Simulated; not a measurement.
# Cl7Pd2Sc4, a composed functional: a self-consistent calculation at fixed positions

Program: an electronic-structure code (development build), plane waves with its own PAW datasets. The cell is a crystal's, with a point defect. It was generated, and needn't be a real material.

## Input

Lengths are in Å, energies in eV and positions fractional. Keys for the starting density, mixing and convergence are left out.

```yaml
crystal:
  lattice:
    - [5.035708, 3.977102, -0.002995]
    - [5.164258, -4.138177, -0.034163]
    - [0.029754, -0.031273, -8.287779]
  atoms:
    - { symbol: Cl, position: [0.773335, 0.765094, 0.972935] }
    - { symbol: Cl, position: [0.716386, 0.723568, 0.463569] }
    - { symbol: Cl, position: [0.24525, 0.317678, 0.506605] }
    - { symbol: Pd, position: [0.969808, 0.02775, 0.994999] }
    - { symbol: Pd, position: [0.485408, 0.483202, 0.486269] }
    - { symbol: Sc, position: [0.97606, 0.533278, 0.749204] }
    - { symbol: Sc, position: [0.490823, 0.031675, 0.237995] }
    - { symbol: Sc, position: [0.997031, 0.471154, 0.234063] }
    - { symbol: Sc, position: [0.407507, 0.074972, 0.75371] }
    - { symbol: Cl, position: [0.798003, 0.14075, 0.776662] }
    - { symbol: Cl, position: [0.719347, 0.364146, 0.302824] }
    - { symbol: Cl, position: [0.184881, 0.809126, 0.192574] }
    - { symbol: Cl, position: [0.295372, 0.678971, 0.71181] }
kpoints:
  mp_grid: { grid: [3, 3, 2], shift: [0.5, 0.0, 0.0] }
magnetization:
  spin_polarized: false
scf:
  occupations: { method: fermi_dirac }
  lower_state_search: "off"
hamiltonian:
  pseudopotentials: { kind: paw }
  xc:
    exchange: { pbe: { weight: 1.0, kappa: 0.493, mu: 0.2191 } }
    correlation: pbesol
basis:
  ecutwfc: 420
```

## Result

- Free energy: -30038.8093 eV per cell, -2310.6776 eV per atom (its zero depends on the PAW datasets)
- Energy extrapolated to zero smearing: -30038.6009 eV per cell
- Valence electrons: 129
- k-points at the start of the run: 10
- Spin: not polarised

Electrons near each atom are the smooth valence density's integral over a sphere (radii in Å: Cl 1.28, Pd 1.40, Sc 1.40). The spheres may overlap, only waves up to 11 Å⁻¹ are summed, and the values aren't ionic charges.

| Atom | Electrons |
|---|---|
| Cl 1 | 6.27 |
| Cl 2 | 6.25 |
| Cl 3 | 6.50 |
| Pd 4 | 17.45 |
| Pd 5 | 17.82 |
| Sc 6 | 9.38 |
| Sc 7 | 9.25 |
| Sc 8 | 9.63 |
| Sc 9 | 9.30 |
| Cl 10 | 6.36 |
| Cl 11 | 6.56 |
| Cl 12 | 6.23 |
| Cl 13 | 6.27 |

Long-wave Fourier components of the smooth valence density, as its integral over the cell times exp(-iG·r), in electrons:

| h k l | d, Å | Re | Im |
|---|---|---|---|
| 0 0 1 | 8.287 | -4.46 | -0.47 |
| 0 1 0 | 6.448 | -4.49 | -2.22 |
| 1 0 0 | 6.253 | 2.43 | 3.46 |
| 0 1 1 | 5.115 | 36.5 | 8.76 |
| 1 1 0 | 5.098 | 1.67 | 4.08 |
| 0 1 -1 | 5.064 | 37.2 | 0.81 |
| 1 0 -1 | 4.995 | 29.7 | 5.59 |
| 1 0 1 | 4.988 | 37.2 | 10.6 |
| 1 1 1 | 4.356 | -2.56 | -1.10 |
| 1 1 -1 | 4.329 | 8.56 | -0.37 |
| 0 0 2 | 4.144 | -5.28 | 3.45 |
| 1 -1 0 | 4.056 | 2.61 | -3.09 |
| 1 -1 -1 | 3.654 | -1.11 | -0.43 |
| 1 -1 1 | 3.632 | -10.4 | 5.15 |

This state isn't known to be the ground state.
